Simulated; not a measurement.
# Mo2Te4, r2SCAN: a self-consistent calculation at fixed positions

Program: an electronic-structure code (development build), plane waves with its own PAW datasets. The cell is strained, with displaced atoms. It was generated, and needn't be a real material.

## Input

Lengths are in Å, energies in eV and positions fractional. Keys for the starting density, mixing and convergence are left out.

```yaml
crystal:
  lattice:
    - [1.798243, 3.040856, -0.0129]
    - [-1.764873, 3.02159, 0.015352]
    - [-0.11221, 0.005622, 13.945999]
  atoms:
    - { symbol: Mo, position: [0.306783, 0.372889, 0.250247] }
    - { symbol: Mo, position: [0.66847, 0.686974, 0.745136] }
    - { symbol: Te, position: [0.332504, 0.333648, 0.623806] }
    - { symbol: Te, position: [0.660782, 0.644309, 0.128466] }
    - { symbol: Te, position: [0.327355, 0.346961, 0.869298] }
    - { symbol: Te, position: [0.662644, 0.698187, 0.382531] }
kpoints:
  mp_grid: { grid: [6, 6, 2], shift: [0.5, 0.5, 0.0] }
magnetization:
  spin_polarized: false
scf:
  occupations: { method: fermi_dirac, width: 0.0269 }
  lower_state_search: "off"
hamiltonian:
  pseudopotentials: { kind: paw }
  xc: r2scan
basis:
  ecutwfc: 500
```

## Result

- Free energy: -37915.8129 eV per cell, -6319.3021 eV per atom (its zero depends on the PAW datasets)
- Energy extrapolated to zero smearing: -37915.8129 eV per cell
- Valence electrons: 92
- k-points at the start of the run: 36
- Spin: not polarised

Electrons near each atom are the smooth valence density's integral over a sphere (radii in Å: Mo 1.40, Te 1.40). The spheres may overlap, only waves up to 11 Å⁻¹ are summed, and the values aren't ionic charges.

| Atom | Electrons |
|---|---|
| Mo 1 | 12.74 |
| Mo 2 | 12.82 |
| Te 3 | 14.31 |
| Te 4 | 14.31 |
| Te 5 | 14.27 |
| Te 6 | 14.20 |

Long-wave Fourier components of the smooth valence density, as its integral over the cell times exp(-iG·r), in electrons:

| h k l | d, Å | Re | Im |
|---|---|---|---|
| 0 0 1 | 13.945 | -1.66 | 0.59 |
| 0 0 2 | 6.972 | -24.8 | -0.81 |
| 0 0 3 | 4.648 | -1.95 | -1.32 |
| 0 0 4 | 3.486 | -24.2 | 2.10 |
| 1 0 0 | 3.086 | -26.2 | -1.03 |
| 0 1 0 | 3.057 | -27.8 | 2.13 |
| 1 1 0 | 3.031 | -26.6 | 1.34 |
| 1 0 -1 | 3.022 | -8.40 | 0.22 |
| 1 0 1 | 3.005 | 9.59 | -1.14 |
| 0 1 1 | 2.995 | 8.02 | 0.24 |
| 0 1 -1 | 2.977 | -11.9 | -2.48 |
| 1 1 1 | 2.962 | -7.10 | -2.25 |
| 1 1 -1 | 2.961 | 12.7 | 0.85 |
| 1 0 -2 | 2.836 | 5.52 | 0.71 |

This state isn't known to be the ground state.
